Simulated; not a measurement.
# Rh2O3, a composed functional: a self-consistent calculation at fixed positions

Program: an electronic-structure code (development build), plane waves with its own PAW datasets. The cell is a known structure type with other elements put in, at an estimated volume. It was generated, and needn't be a real material.

## Input

Lengths are in Å, energies in eV and positions fractional. Keys for the starting density, mixing and convergence are left out.

```yaml
crystal:
  lattice:
    - [3.27391125, 0.0, 0.0]
    - [-1.63695563, 2.83529161, 0.0]
    - [0.0, 0.0, 5.1133775]
  atoms:
    - { symbol: Rh, position: [0.3333, 0.6667, 0.25] }
    - { symbol: Rh, position: [0.6667, 0.3333, 0.75] }
    - { symbol: O, position: [0.25, 0.25, 0.0] }
    - { symbol: O, position: [0.75, 0.0, 0.0] }
    - { symbol: O, position: [0.0, 0.75, 0.0] }
kpoints:
  mp_grid: { grid: [6, 6, 4], shift: [0.0, 0.0, 0.5] }
magnetization:
  spin_polarized: false
scf:
  occupations: { method: gaussian, width: 0.0734 }
  lower_state_search: "off"
hamiltonian:
  pseudopotentials: { kind: paw }
  xc: { exchange: r2scan, correlation: pbe }
basis:
  ecutwfc: 500
```

## Result

- Free energy: -14511.7502 eV per cell, -2902.3500 eV per atom (its zero depends on the PAW datasets)
- Energy extrapolated to zero smearing: -14511.7446 eV per cell
- Valence electrons: 52
- k-points at the start of the run: 42
- Spin: not polarised

Electrons near each atom are the smooth valence density's integral over a sphere (radii in Å: Rh 1.40, O 0.95). The spheres may overlap, only waves up to 11 Å⁻¹ are summed, and the values aren't ionic charges.

| Atom | Electrons |
|---|---|
| Rh 1 | 17.59 |
| Rh 2 | 17.59 |
| O 3 | 6.40 |
| O 4 | 6.40 |
| O 5 | 6.40 |

Long-wave Fourier components of the smooth valence density, as the integral over the cell of the density times exp(-iG·r), in electrons:

| h k l | d, Å | Re | Im |
|---|---|---|---|
| 0 0 1 | 5.113 | 15.8 | 0.00 |
| 0 1 0 | 2.835 | -6.14 | 0.00 |
| 1 0 0 | 2.835 | -6.14 | 0.00 |
| 1 -1 0 | 2.835 | -6.16 | 0.00 |
| 0 0 2 | 2.557 | -7.22 | 0.00 |
| 0 1 1 | 2.480 | 19.0 | 0.00 |
| 0 1 -1 | 2.480 | -11.9 | 0.00 |
| 1 0 1 | 2.480 | -11.9 | 0.00 |
| 1 0 -1 | 2.480 | 19.0 | 0.00 |
| 1 -1 1 | 2.480 | 19.0 | 0.00 |
| 1 -1 -1 | 2.480 | -11.9 | 0.00 |
| 0 1 2 | 1.899 | 9.09 | 0.00 |
| 0 1 -2 | 1.899 | 8.80 | 0.00 |
| 1 0 2 | 1.899 | 8.80 | 0.00 |

This state isn't known to be the ground state.
